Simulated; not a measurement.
# SeO2Eu2, a composed functional: a self-consistent calculation at fixed positions

Program: an electronic-structure code (development build), plane waves with its own PAW datasets. The cell is a known structure type with other elements put in, at an estimated volume. It was generated, and needn't be a real material.

## Input

Lengths are in Å, energies in eV and positions fractional. Keys for the starting density, mixing and convergence are left out.

```yaml
crystal:
  lattice:
    - [0.0, 3.864953, 0.0]
    - [3.864953, 0.0, 0.0]
    - [1.932477, 1.932477, -6.114454]
  atoms:
    - { symbol: Se, position: [0.0, 0.0, 0.0] }
    - { symbol: O, position: [0.25, 0.75, 0.5] }
    - { symbol: O, position: [0.75, 0.25, 0.5] }
    - { symbol: Eu, position: [0.33969, 0.33969, 0.32062] }
    - { symbol: Eu, position: [0.66031, 0.66031, 0.67938] }
kpoints:
  mp_grid: { grid: [5, 5, 3], shift: [0.5, 0.5, 0.5] }
magnetization:
  spin_polarized: false
scf:
  occupations: { method: fermi_dirac }
  lower_state_search: "off"
hamiltonian:
  pseudopotentials: { kind: paw }
  xc: { exchange: rpw86, correlation: lyp }
basis:
  ecutwfc: 420
```

## Result

- Free energy: -24289.9052 eV per cell, -4857.9810 eV per atom (its zero depends on the PAW datasets)
- Energy extrapolated to zero smearing: -24289.4741 eV per cell
- Valence electrons: 62
- k-points at the start of the run: 24
- Spin: not polarised

Electrons near each atom are the smooth valence density's integral over a sphere (radii in Å: Se 1.40, O 0.95, Eu 1.40). The spheres may overlap, only waves up to 11 Å⁻¹ are summed, and the values aren't ionic charges.

| Atom | Electrons |
|---|---|
| Se 1 | 15.02 |
| O 2 | 5.81 |
| O 3 | 5.81 |
| Eu 4 | 14.91 |
| Eu 5 | 14.91 |

Long-wave Fourier components of the smooth valence density, as its integral over the cell times exp(-iG·r), in electrons:

| h k l | d, Å | Re | Im |
|---|---|---|---|
| 0 0 1 | 6.114 | -9.16 | 0.00 |
| 0 1 0 | 3.685 | 0.35 | 0.00 |
| 0 1 1 | 3.685 | 0.36 | 0.00 |
| 1 0 0 | 3.685 | 0.35 | 0.00 |
| 1 0 1 | 3.685 | 0.36 | 0.00 |
| 0 0 2 | 3.057 | 8.01 | 0.00 |
| 0 1 2 | 2.805 | 28.4 | 0.00 |
| 0 1 -1 | 2.805 | 28.4 | 0.00 |
| 1 0 2 | 2.805 | 28.4 | 0.00 |
| 1 0 -1 | 2.805 | 28.4 | 0.00 |
| 1 1 1 | 2.733 | 19.2 | 0.00 |
| 1 -1 0 | 2.733 | 19.2 | 0.00 |
| 1 1 0 | 2.495 | 10.6 | 0.00 |
| 1 1 2 | 2.495 | 10.6 | 0.00 |

A later search on this cell and these settings reached a state 47 meV per atom lower, so the state above isn't the ground state.
